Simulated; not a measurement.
# CsNbO3, r2SCAN: a self-consistent calculation at fixed positions

Program: an electronic-structure code (development build), plane waves with its own PAW datasets. The cell is a known structure type with other elements put in, then strained and with its atoms displaced. It was generated, and needn't be a real material.

## Input

Lengths are in Å, energies in eV and positions fractional. Keys for the starting density, mixing and convergence are left out.

```yaml
crystal:
  lattice:
    - [4.031932, 0.00045, 0.003647]
    - [0.00045, 4.027214, 0.002011]
    - [0.003926, 0.002165, 4.348689]
  atoms:
    - { symbol: Cs, position: [0.988375, 0.990223, 0.008065] }
    - { symbol: Nb, position: [0.508913, 0.478334, 0.522009] }
    - { symbol: O, position: [0.515947, 0.515555, 0.948939] }
    - { symbol: O, position: [0.497226, 0.999183, 0.476697] }
    - { symbol: O, position: [0.01172, 0.510035, 0.475802] }
kpoints:
  mp_grid: { grid: [5, 5, 4], shift: [0.5, 0.0, 0.0] }
magnetization:
  spin_polarized: false
scf:
  occupations: { method: fermi_dirac }
  lower_state_search: "off"
hamiltonian:
  pseudopotentials: { kind: paw }
  xc: r2scan
basis:
  ecutwfc: 500
```

## Result

- Free energy: -11960.0414 eV per cell, -2392.0083 eV per atom (its zero depends on the PAW datasets)
- Energy extrapolated to zero smearing: -11960.0414 eV per cell
- Valence electrons: 40
- k-points at the start of the run: 51
- Spin: not polarised

Electrons near each atom are the smooth valence density's integral over a sphere (radii in Å: Cs 1.40, Nb 1.40, O 0.95). The spheres may overlap, only waves up to 11 Å⁻¹ are summed, and the values aren't ionic charges.

| Atom | Electrons |
|---|---|
| Cs 1 | 6.84 |
| Nb 2 | 11.80 |
| O 3 | 5.74 |
| O 4 | 5.77 |
| O 5 | 5.76 |

Long-wave Fourier components of the smooth valence density, as its integral over the cell times exp(-iG·r), in electrons:

| h k l | d, Å | Re | Im |
|---|---|---|---|
| 0 0 1 | 4.349 | -9.12 | 1.13 |
| 1 0 0 | 4.032 | -8.82 | 0.86 |
| 0 1 0 | 4.027 | -8.73 | -0.02 |
| 1 0 1 | 2.959 | 4.84 | -1.86 |
| 0 1 1 | 2.956 | 5.04 | -1.30 |
| 1 0 -1 | 2.954 | 5.32 | 3.21 |
| 0 1 -1 | 2.953 | 4.97 | 3.65 |
| 1 1 0 | 2.850 | 4.40 | 0.52 |
| 1 -1 0 | 2.849 | 4.37 | -1.19 |
| 1 1 1 | 2.386 | 7.80 | 1.61 |
| 1 -1 1 | 2.384 | 7.86 | 3.93 |
| 1 -1 -1 | 2.382 | 7.57 | -1.98 |
| 1 1 -1 | 2.381 | 7.26 | -4.26 |
| 0 0 2 | 2.174 | 14.4 | 2.81 |

This state isn't known to be the ground state.
